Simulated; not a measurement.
# NdO3H9N, r2SCAN: a self-consistent calculation at fixed positions

Program: an electronic-structure code (development build), plane waves with its own PAW datasets. The system is an isolated atom, molecule or cluster in a periodic box.

## Input

Lengths are in Å, energies in eV and positions fractional. Keys for the starting density, mixing and convergence are left out.

```yaml
crystal:
  lattice:
    - [15.419584, 0.0, 0.0]
    - [0.0, 15.912902, 0.0]
    - [0.0, 0.0, 15.479798]
  atoms:
    - { symbol: Nd, position: [0.519123759, 0.508161556, 0.48048637], spin: 3 }
    - { symbol: O, position: [0.610633459, 0.623753839, 0.453645078] }
    - { symbol: H, position: [0.67453282, 0.625252759, 0.428287782] }
    - { symbol: H, position: [0.607639593, 0.684622673, 0.451019058] }
    - { symbol: O, position: [0.390793215, 0.514226395, 0.383333827] }
    - { symbol: H, position: [0.385982612, 0.514203163, 0.324201159] }
    - { symbol: H, position: [0.32546718, 0.520704607, 0.41107818] }
    - { symbol: O, position: [0.47279752, 0.521749994, 0.627085862] }
    - { symbol: H, position: [0.505979959, 0.514726069, 0.675798841] }
    - { symbol: H, position: [0.412361823, 0.52164568, 0.650241026] }
    - { symbol: "N", position: [0.600092013, 0.357831865, 0.45163557] }
    - { symbol: H, position: [0.67084469, 0.366629614, 0.433610898] }
    - { symbol: H, position: [0.609175857, 0.319335678, 0.508690227] }
    - { symbol: H, position: [0.577652912, 0.315377327, 0.407751564] }
kpoints:
  mp_grid: { grid: [1, 1, 1], shift: [0.0, 0.0, 0.0] }
magnetization:
  spin_polarized: true
scf:
  occupations: { method: fermi_dirac }
hamiltonian:
  pseudopotentials: { kind: paw }
  xc: r2scan
total_charge: 1
basis:
  ecutwfc: 500
```

## Result

- Free energy: -9576.1358 eV per cell, -684.0097 eV per atom (its zero depends on the PAW datasets)
- Energy extrapolated to zero smearing: -9576.1103 eV per cell
- Valence electrons: 45
- k-points at the start of the run: 1
- Spin: collinear
- Total spin moment of the cell: about 5.0 μB

Electrons near each atom are the smooth valence density's integral over a sphere (radii in Å: Nd 1.40, O 0.95, H 0.66, N 1.02). The spheres may overlap, only waves up to 11 Å⁻¹ are summed, and the values aren't ionic charges. The spin moments are the program's own, from other spheres that don't overlap.

| Atom | Electrons | Spin moment, μB |
|---|---|---|
| Nd 1 | 11.65 | 3.67 |
| O 2 | 5.95 | 0.00 |
| H 3 | 0.83 | 0.01 |
| H 4 | 1.03 | 0.00 |
| O 5 | 5.96 | 0.01 |
| H 6 | 1.18 | 0.00 |
| H 7 | 0.75 | 0.01 |
| O 8 | 6.05 | 0.00 |
| H 9 | 1.18 | 0.00 |
| H 10 | 0.96 | 0.00 |
| N 11 | 5.31 | 0.00 |
| H 12 | 0.77 | 0.00 |
| H 13 | 0.84 | 0.00 |
| H 14 | 0.95 | 0.00 |

Long-wave Fourier components of the smooth valence density, as its integral over the cell times exp(-iG·r), in electrons:

| h k l | d, Å | Re | Im |
|---|---|---|---|
| 0 1 0 | 15.913 | -38.4 | 1.89 |
| 0 0 1 | 15.480 | -38.5 | -5.77 |
| 1 0 0 | 15.420 | -38.0 | 4.80 |
| 0 1 1 | 11.096 | 32.1 | 2.64 |
| 0 1 -1 | 11.096 | 32.7 | -5.45 |
| 1 1 0 | 11.074 | 33.5 | -2.80 |
| 1 -1 0 | 11.074 | 32.3 | 0.23 |
| 1 0 1 | 10.925 | 33.2 | -2.64 |
| 1 0 -1 | 10.925 | 31.7 | -9.33 |
| 1 1 1 | 9.006 | -27.4 | 1.59 |
| 1 1 -1 | 9.006 | -28.9 | 5.97 |
| 1 -1 1 | 9.006 | -27.6 | -0.37 |
| 1 -1 -1 | 9.006 | -27.2 | 3.52 |
| 0 2 0 | 7.957 | 23.9 | -5.02 |

This state isn't known to be the ground state.
